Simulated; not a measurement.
# Na4S2O6, PBE: a self-consistent calculation at fixed positions

Program: an electronic-structure code (development build), plane waves with its own PAW datasets. The cell matches entry 1010523 of the Crystallography Open Database, at 1.030 times its volume per atom.

## Input

Lengths are in Å, energies in eV and positions fractional. Keys for the starting density, mixing and convergence are left out.

```yaml
crystal:
  lattice:
    - [2.74786, 4.759429, 0.0]
    - [-2.74786, 4.759429, 0.0]
    - [0.0, 0.0, 6.194679]
  atoms:
    - { symbol: Na, position: [0.0, 0.0, 0.0] }
    - { symbol: Na, position: [0.0, 0.0, 0.5] }
    - { symbol: Na, position: [0.3333, 0.3334, 0.6667] }
    - { symbol: Na, position: [0.6667, 0.6666, 0.3333] }
    - { symbol: S, position: [0.3333, 0.3334, 0.1667] }
    - { symbol: S, position: [0.6667, 0.6666, 0.8333] }
    - { symbol: O, position: [0.139, 0.264, 0.25] }
    - { symbol: O, position: [0.597, 0.139, 0.25] }
    - { symbol: O, position: [0.264, 0.597, 0.25] }
    - { symbol: O, position: [0.861, 0.736, 0.75] }
    - { symbol: O, position: [0.403, 0.861, 0.75] }
    - { symbol: O, position: [0.736, 0.403, 0.75] }
kpoints:
  mp_grid: { grid: [4, 4, 3], shift: [0.0, 0.0, 0.5] }
magnetization:
  spin_polarized: false
scf:
  occupations: { method: fermi_dirac }
  lower_state_search: "off"
hamiltonian:
  pseudopotentials: { kind: paw }
  xc: pbe
basis:
  ecutwfc: 420
```

## Result

- Free energy: -11155.8269 eV per cell, -929.6522 eV per atom (its zero depends on the PAW datasets)
- Energy extrapolated to zero smearing: -11155.8269 eV per cell
- Valence electrons: 84
- k-points at the start of the run: 26
- Spin: not polarised

Electrons near each atom are the smooth valence density's integral over a sphere (radii in Å: Na 1.40, S 1.32, O 0.95). The spheres may overlap, only waves up to 11 Å⁻¹ are summed, and the values aren't ionic charges.

| Atom | Electrons |
|---|---|
| Na 1 | 8.28 |
| Na 2 | 8.28 |
| Na 3 | 8.24 |
| Na 4 | 8.24 |
| S 5 | 10.30 |
| S 6 | 10.30 |
| O 7 | 6.09 |
| O 8 | 6.09 |
| O 9 | 6.09 |
| O 10 | 6.09 |
| O 11 | 6.09 |
| O 12 | 6.09 |

Long-wave Fourier components of the smooth valence density, as its integral over the cell times exp(-iG·r), in electrons:

| h k l | d, Å | Re | Im |
|---|---|---|---|
| 0 0 1 | 6.195 | -3.13 | 0.00 |
| 0 1 0 | 4.759 | 0.68 | 0.00 |
| 1 0 0 | 4.759 | 0.69 | 0.00 |
| 1 1 0 | 4.759 | 0.69 | 0.00 |
| 0 1 1 | 3.774 | -4.20 | 0.00 |
| 0 1 -1 | 3.774 | 7.85 | 0.00 |
| 1 0 1 | 3.774 | -4.20 | 0.00 |
| 1 0 -1 | 3.774 | 7.85 | 0.00 |
| 1 1 1 | 3.774 | 7.85 | 0.00 |
| 1 1 -1 | 3.774 | -4.20 | 0.00 |
| 0 0 2 | 3.097 | -22.9 | 0.00 |
| 1 -1 0 | 2.748 | 23.4 | 0.00 |
| 1 2 0 | 2.748 | 23.4 | 0.00 |
| 2 1 0 | 2.748 | 23.4 | 0.00 |

This state isn't known to be the ground state.
